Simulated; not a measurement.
# Np4, HSE06: a self-consistent calculation at fixed positions

Program: an electronic-structure code (development build), plane waves with its own PAW datasets. The cell matches entry 9008586 of the Crystallography Open Database, at 1.000 times its volume per atom.

## Input

Lengths are in Å, energies in eV and positions fractional. Keys for the starting density, mixing and convergence are left out.

```yaml
crystal:
  lattice:
    - [4.897, 0.0, 0.0]
    - [0.0, 4.897, 0.0]
    - [0.0, 0.0, 3.388]
  atoms:
    - { symbol: Np, position: [0.0, 0.0, 0.0] }
    - { symbol: Np, position: [0.5, 0.5, 0.0] }
    - { symbol: Np, position: [0.0, 0.5, 0.625] }
    - { symbol: Np, position: [0.5, 0.0, 0.375] }
kpoints:
  mp_grid: { grid: [2, 2, 4], shift: [0, 0, 0] }
magnetization:
  spin_polarized: false
scf:
  occupations: { method: fermi_dirac }
hamiltonian:
  pseudopotentials: { kind: paw }
  xc: hse06
basis:
  ecutwfc: 420
```

## Result

The hybrid ran on the mesh above. Its free energy and density were then corrected to a 4×4×5 mesh, by adding the change that a PBE run showed between the two meshes.

- Free energy: -58245.9787 eV per cell, -14561.4947 eV per atom (its zero depends on the PAW datasets)
- Valence electrons: 60
- k-points at the start of the run: 9
- Spin: not polarised

Electrons near each atom are the smooth valence density's integral over a sphere (radii in Å: Np 1.40). The spheres may overlap, only waves up to 11 Å⁻¹ are summed, and the values aren't ionic charges.

| Atom | Electrons |
|---|---|
| Np 1 | 12.68 |
| Np 2 | 12.68 |
| Np 3 | 12.67 |
| Np 4 | 12.67 |

Long-wave Fourier components of the smooth valence density, as the integral over the cell of the density times exp(-iG·r), in electrons:

| h k l | d, Å | Re | Im |
|---|---|---|---|
| 0 0 1 | 3.388 | 4.66 | 0.00 |
| 0 1 1 | 2.786 | 0.00 | -8.24 |
| 0 1 -1 | 2.786 | 0.00 | 8.24 |
| 1 0 1 | 2.786 | 0.00 | 8.24 |
| 1 0 -1 | 2.786 | 0.00 | -8.24 |
| 0 2 0 | 2.449 | 17.6 | 0.00 |
| 2 0 0 | 2.449 | 17.6 | 0.00 |
| 1 1 1 | 2.422 | 14.6 | 0.00 |
| 1 1 -1 | 2.422 | 14.6 | 0.00 |
| 1 -1 1 | 2.422 | 14.6 | 0.00 |
| 1 -1 -1 | 2.422 | 14.6 | 0.00 |
| 0 2 1 | 1.984 | 1.56 | 0.00 |
| 0 2 -1 | 1.984 | 1.56 | 0.00 |
| 2 0 1 | 1.984 | 1.56 | 0.00 |

This state isn't known to be the ground state.
